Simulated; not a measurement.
# Tb2Sb2, PBEsol: a self-consistent calculation at fixed positions

Program: an electronic-structure code (development build), plane waves with its own PAW datasets. The cell is a known structure type with other elements put in, at an estimated volume. It was generated, and needn't be a real material.

## Input

Lengths are in Å, energies in eV and positions fractional. Keys for the starting density, mixing and convergence are left out.

```yaml
crystal:
  lattice:
    - [6.35491215, 3.17745607, 3.17745607]
    - [3.17745607, 6.35491215, 3.17745607]
    - [3.17745607, 3.17745607, 6.35491215]
  atoms:
    - { symbol: Tb, position: [0.0, 0.0, 0.0], spin: 6.0 }
    - { symbol: Tb, position: [0.5, 0.5, 0.5], spin: -6.0 }
    - { symbol: Sb, position: [0.25, 0.25, 0.25] }
    - { symbol: Sb, position: [0.75, 0.75, 0.75] }
kpoints:
  mp_grid: { grid: [5, 5, 5], shift: [0.0, 0.0, 0.0] }
magnetization:
  spin_polarized: true
scf:
  occupations: { method: fermi_dirac }
hamiltonian:
  pseudopotentials: { kind: paw }
  xc: pbesol
basis:
  ecutwfc: 420
```

## Result

- Free energy: -32494.9493 eV per cell, -8123.7373 eV per atom (its zero depends on the PAW datasets)
- Energy extrapolated to zero smearing: -32494.7254 eV per cell
- Valence electrons: 68
- k-points at the start of the run: 19
- Spin: collinear
- Total spin moment of the cell: about 0.0 μB

Electrons near each atom are the smooth valence density's integral over a sphere (radii in Å: Tb 1.40, Sb 1.40). The spheres may overlap, only waves up to 11 Å⁻¹ are summed, and the values aren't ionic charges. The spin moments are the program's own, from other spheres that don't overlap.

| Atom | Electrons | Spin moment, μB |
|---|---|---|
| Tb 1 | 16.65 | 5.83 |
| Tb 2 | 16.65 | -5.84 |
| Sb 3 | 13.25 | 0.00 |
| Sb 4 | 13.25 | 0.00 |

Long-wave Fourier components of the smooth valence density, as its integral over the cell times exp(-iG·r), in electrons:

| h k l | d, Å | Re | Im |
|---|---|---|---|
| 1 1 0 | 3.669 | 5.55 | 0.00 |
| 0 1 1 | 3.669 | 5.55 | 0.00 |
| 1 0 1 | 3.669 | 5.55 | 0.00 |
| 2 2 2 | 3.669 | 5.55 | 0.00 |
| 1 2 1 | 3.178 | 42.6 | 0.00 |
| 1 1 2 | 3.178 | 42.6 | 0.00 |
| 2 1 1 | 3.178 | 42.6 | 0.00 |
| 0 1 -1 | 2.247 | 31.0 | 0.00 |
| 1 0 -1 | 2.247 | 31.0 | 0.00 |
| 1 -1 0 | 2.247 | 31.0 | 0.00 |
| 2 3 3 | 2.247 | 31.0 | 0.00 |
| 3 3 2 | 2.247 | 31.0 | 0.00 |
| 3 2 3 | 2.247 | 31.0 | 0.00 |
| 0 0 2 | 1.916 | 3.53 | 0.00 |

A later search on this cell and these settings reached a state 2.7 meV per atom lower, so the state above isn't the ground state. An open f shell has many self-consistent states, and a run often ends in a higher one.
